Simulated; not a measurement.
# InSmAg2, a composed functional: a self-consistent calculation at fixed positions

Program: an electronic-structure code (development build), plane waves with its own PAW datasets. The cell is disordered. It was generated, and needn't be a real material.

## Input

Lengths are in Å, energies in eV and positions fractional. Keys for the starting density, mixing and convergence are left out.

```yaml
crystal:
  lattice:
    - [4.596429, -0.6887, 0.361036]
    - [0.160153, 4.332228, 0.624775]
    - [-0.973159, -0.897473, 4.652222]
  atoms:
    - { symbol: In, position: [0.931503, 0.944186, 0.275346] }
    - { symbol: Sm, position: [0.437631, 0.404673, 0.143251] }
    - { symbol: Ag, position: [0.460728, 0.934032, 0.597016] }
    - { symbol: Ag, position: [0.957473, 0.467447, 0.621536] }
kpoints:
  mp_grid: { grid: [4, 4, 4], shift: [0.0, 0.0, 0.5] }
magnetization:
  spin_polarized: false
scf:
  occupations: { method: fermi_dirac }
  lower_state_search: standard
hamiltonian:
  pseudopotentials: { kind: paw }
  xc: { exchange: r2scan, correlation: pbe }
basis:
  ecutwfc: 500
```

## Result

- Free energy: -29071.0101 eV per cell, -7267.7525 eV per atom (its zero depends on the PAW datasets)
- Energy extrapolated to zero smearing: -29070.9193 eV per cell
- Valence electrons: 67
- k-points at the start of the run: 32
- Spin: not polarised

Electrons near each atom are the smooth valence density's integral over a sphere (radii in Å: In 1.40, Sm 1.40, Ag 1.40). The spheres may overlap, only waves up to 11 Å⁻¹ are summed, and the values aren't ionic charges.

| Atom | Electrons |
|---|---|
| In 1 | 11.59 |
| Sm 2 | 13.69 |
| Ag 3 | 18.10 |
| Ag 4 | 18.08 |

Long-wave Fourier components of the smooth valence density, as its integral over the cell times exp(-iG·r), in electrons:

| h k l | d, Å | Re | Im |
|---|---|---|---|
| 0 0 1 | 4.804 | -18.9 | 0.63 |
| 1 0 0 | 4.614 | -1.84 | 0.02 |
| 0 1 0 | 4.350 | -1.23 | -0.01 |
| 1 0 -1 | 3.513 | -5.46 | -3.83 |
| 1 -1 0 | 3.345 | -9.40 | 0.12 |
| 0 1 -1 | 3.332 | -4.00 | -2.68 |
| 1 0 1 | 3.170 | -5.07 | -1.52 |
| 0 1 1 | 3.127 | -8.81 | -9.36 |
| 1 1 0 | 3.011 | -11.2 | -0.97 |
| 1 -1 -1 | 2.778 | 23.4 | 25.7 |
| 1 -1 1 | 2.713 | 20.3 | -29.5 |
| 1 1 -1 | 2.690 | -0.58 | 33.3 |
| 1 1 1 | 2.433 | 31.1 | -6.67 |
| 0 0 2 | 2.402 | -3.24 | -24.9 |

This state isn't known to be the ground state.
